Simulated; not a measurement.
# Pd4Se8, PBE: a self-consistent calculation at fixed positions

Program: an electronic-structure code (development build), plane waves with its own PAW datasets. The cell is strained, with displaced atoms. It was generated, and needn't be a real material.

## Input

Lengths are in Å, energies in eV and positions fractional. Keys for the starting density, mixing and convergence are left out.

```yaml
crystal:
  lattice:
    - [5.771237, -0.017343, 0.029461]
    - [-0.017586, 5.737122, 0.033357]
    - [0.039505, 0.044112, 7.771084]
  atoms:
    - { symbol: Pd, position: [0.013313, 0.001661, 0.008777] }
    - { symbol: Pd, position: [0.507161, 0.995462, 0.503333] }
    - { symbol: Pd, position: [0.518206, 0.506464, 0.009281] }
    - { symbol: Pd, position: [0.987043, 0.485005, 0.495377] }
    - { symbol: Se, position: [0.396079, 0.367128, 0.413395] }
    - { symbol: Se, position: [0.100708, 0.628334, 0.918231] }
    - { symbol: Se, position: [0.874966, 0.133262, 0.587393] }
    - { symbol: Se, position: [0.619352, 0.884669, 0.093688] }
    - { symbol: Se, position: [0.60258, 0.606195, 0.598877] }
    - { symbol: Se, position: [0.901478, 0.383027, 0.103544] }
    - { symbol: Se, position: [0.109474, 0.896766, 0.405364] }
    - { symbol: Se, position: [0.389538, 0.127594, 0.911983] }
kpoints:
  mp_grid: { grid: [3, 3, 3], shift: [0.0, 0.0, 0.0] }
magnetization:
  spin_polarized: false
scf:
  occupations: { method: fermi_dirac }
  lower_state_search: "off"
hamiltonian:
  pseudopotentials: { kind: paw }
  xc: pbe
basis:
  ecutwfc: 420
```

## Result

- Free energy: -71646.4302 eV per cell, -5970.5358 eV per atom (its zero depends on the PAW datasets)
- Energy extrapolated to zero smearing: -71646.4085 eV per cell
- Valence electrons: 200
- k-points at the start of the run: 14
- Spin: not polarised

Electrons near each atom are the smooth valence density's integral over a sphere (radii in Å: Pd 1.40, Se 1.40). The spheres may overlap, only waves up to 11 Å⁻¹ are summed, and the values aren't ionic charges.

| Atom | Electrons |
|---|---|
| Pd 1 | 17.58 |
| Pd 2 | 17.56 |
| Pd 3 | 17.46 |
| Pd 4 | 17.53 |
| Se 5 | 15.16 |
| Se 6 | 15.17 |
| Se 7 | 15.32 |
| Se 8 | 15.16 |
| Se 9 | 15.15 |
| Se 10 | 15.18 |
| Se 11 | 15.04 |
| Se 12 | 15.13 |

Long-wave Fourier components of the smooth valence density, as the integral over the cell of the density times exp(-iG·r), in electrons:

| h k l | d, Å | Re | Im |
|---|---|---|---|
| 0 0 1 | 7.770 | -0.05 | -3.79 |
| 1 0 0 | 5.771 | 0.09 | 3.84 |
| 0 1 0 | 5.737 | 0.36 | -4.31 |
| 1 0 1 | 4.656 | 1.99 | -5.93 |
| 0 1 1 | 4.641 | -0.47 | 4.21 |
| 1 0 -1 | 4.610 | 2.75 | 1.06 |
| 0 1 -1 | 4.590 | 0.44 | 6.56 |
| 1 -1 0 | 4.081 | 0.15 | -3.30 |
| 1 1 0 | 4.056 | -0.05 | -4.61 |
| 0 0 2 | 3.885 | 94.6 | -4.86 |
| 1 1 1 | 3.619 | 4.56 | 1.93 |
| 1 -1 -1 | 3.615 | 8.93 | -2.10 |
| 1 -1 1 | 3.612 | 10.1 | -3.78 |
| 1 1 -1 | 3.573 | 5.89 | 0.73 |

This state isn't known to be the ground state.
